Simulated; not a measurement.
# Fe2F4, PBE: a self-consistent calculation at fixed positions

Program: an electronic-structure code (development build), plane waves with its own PAW datasets. The cell is a known structure type with other elements put in, at an estimated volume. It was generated, and needn't be a real material.

## Input

Lengths are in Å, energies in eV and positions fractional. Keys for the starting density, mixing and convergence are left out.

```yaml
crystal:
  lattice:
    - [4.87932712, 0.0, 0.0]
    - [0.0, 4.87932712, 0.0]
    - [0.0, 0.0, 3.20743386]
  atoms:
    - { symbol: Fe, position: [0.0, 0.0, 0.0], spin: 4.0 }
    - { symbol: Fe, position: [0.5, 0.5, 0.5], spin: -4.0 }
    - { symbol: F, position: [0.304, 0.304, 0.0] }
    - { symbol: F, position: [0.696, 0.696, 0.0] }
    - { symbol: F, position: [0.804, 0.196, 0.5] }
    - { symbol: F, position: [0.196, 0.804, 0.5] }
kpoints:
  mp_grid: { grid: [4, 4, 6], shift: [0.5, 0.5, 0.0] }
magnetization:
  spin_polarized: true
scf:
  occupations: { method: fermi_dirac }
hamiltonian:
  pseudopotentials: { kind: paw }
  xc: pbe
basis:
  ecutwfc: 420
```

## Result

- Free energy: -12194.7749 eV per cell, -2032.4625 eV per atom (its zero depends on the PAW datasets)
- Energy extrapolated to zero smearing: -12194.6594 eV per cell
- Valence electrons: 60
- k-points at the start of the run: 24
- Spin: collinear
- Total spin moment of the cell: about 0.0 μB

Electrons near each atom are the smooth valence density's integral over a sphere (radii in Å: Fe 1.40, F 0.96). The spheres may overlap, only waves up to 11 Å⁻¹ are summed, and the values aren't ionic charges. The spin moments are the program's own, from other spheres that don't overlap.

| Atom | Electrons | Spin moment, μB |
|---|---|---|
| Fe 1 | 15.25 | 3.40 |
| Fe 2 | 15.25 | -3.40 |
| F 3 | 6.72 | -0.03 |
| F 4 | 6.72 | -0.03 |
| F 5 | 6.72 | 0.03 |
| F 6 | 6.72 | 0.03 |

Long-wave Fourier components of the smooth valence density, as its integral over the cell times exp(-iG·r), in electrons:

| h k l | d, Å | Re | Im |
|---|---|---|---|
| 1 1 0 | 3.450 | 26.7 | 0.00 |
| 1 -1 0 | 3.450 | 26.7 | 0.00 |
| 0 1 1 | 2.680 | 14.4 | 0.00 |
| 0 1 -1 | 2.680 | 14.4 | 0.00 |
| 1 0 1 | 2.680 | 14.4 | 0.00 |
| 1 0 -1 | 2.680 | 14.4 | 0.00 |
| 0 2 0 | 2.440 | 5.09 | 0.00 |
| 2 0 0 | 2.440 | 5.09 | 0.00 |
| 1 1 1 | 2.349 | -16.5 | 0.00 |
| 1 1 -1 | 2.349 | -16.5 | 0.00 |
| 1 -1 1 | 2.349 | 16.5 | 0.00 |
| 1 -1 -1 | 2.349 | 16.5 | 0.00 |
| 1 2 0 | 2.182 | 10.4 | 0.00 |
| 1 -2 0 | 2.182 | -10.4 | 0.00 |

This state isn't known to be the ground state.
